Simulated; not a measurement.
# CuBr, a composed functional: a self-consistent calculation at fixed positions

Program: an electronic-structure code (development build), plane waves with its own PAW datasets. The cell matches entry 1010076 of the Crystallography Open Database, at 0.970 times its volume per atom.

## Input

Lengths are in Å, energies in eV and positions fractional. Keys for the starting density, mixing and convergence are left out.

```yaml
crystal:
  lattice:
    - [0.0, 2.880914, 2.880914]
    - [2.880914, 0.0, 2.880914]
    - [2.880914, 2.880914, 0.0]
  atoms:
    - { symbol: Cu, position: [0.0, 0.0, 0.0] }
    - { symbol: Br, position: [0.25, 0.25, 0.25] }
kpoints:
  mp_grid: { grid: [3, 3, 3], shift: [0, 0, 0] }
magnetization:
  spin_polarized: false
scf:
  occupations: { method: fermi_dirac, width: 0.0218 }
hamiltonian:
  pseudopotentials: { kind: paw }
  xc:
    exchange: pbe
    correlation: pbe
    exx: { coeff: 0.241, omega: 0.162 }
basis:
  ecutwfc: 420
```

## Result

The hybrid ran on the mesh above. Its free energy and density were then corrected to a 5×5×5 mesh, by adding the change that a PBE run showed between the two meshes.

- Free energy: -9410.1439 eV per cell, -4705.0719 eV per atom (its zero depends on the PAW datasets)
- Valence electrons: 26
- k-points at the start of the run: 4
- Spin: not polarised

Electrons near each atom are the smooth valence density's integral over a sphere (radii in Å: Cu 1.40, Br 1.40). The spheres may overlap, only waves up to 11 Å⁻¹ are summed, and the values aren't ionic charges.

| Atom | Electrons |
|---|---|
| Cu 1 | 18.39 |
| Br 2 | 6.16 |

Long-wave Fourier components of the smooth valence density, as its integral over the cell times exp(-iG·r), in electrons:

| h k l | d, Å | Re | Im |
|---|---|---|---|
| 0 0 1 | 3.327 | 15.3 | -3.38 |
| 0 1 0 | 3.327 | 15.3 | -3.38 |
| 1 0 0 | 3.327 | 15.3 | -3.38 |
| 1 1 1 | 3.327 | 15.3 | 3.38 |
| 0 1 1 | 2.881 | 11.8 | 0.00 |
| 1 0 1 | 2.881 | 11.8 | 0.00 |
| 1 1 0 | 2.881 | 11.8 | 0.00 |
| 0 1 -1 | 2.037 | 12.5 | 0.00 |
| 1 0 -1 | 2.037 | 12.5 | 0.00 |
| 1 1 2 | 2.037 | 12.5 | 0.00 |
| 1 2 1 | 2.037 | 12.5 | 0.00 |
| 1 -1 0 | 2.037 | 12.5 | 0.00 |
| 2 1 1 | 2.037 | 12.5 | 0.00 |
| 1 1 -1 | 1.737 | 10.2 | -0.20 |

This state isn't known to be the ground state.
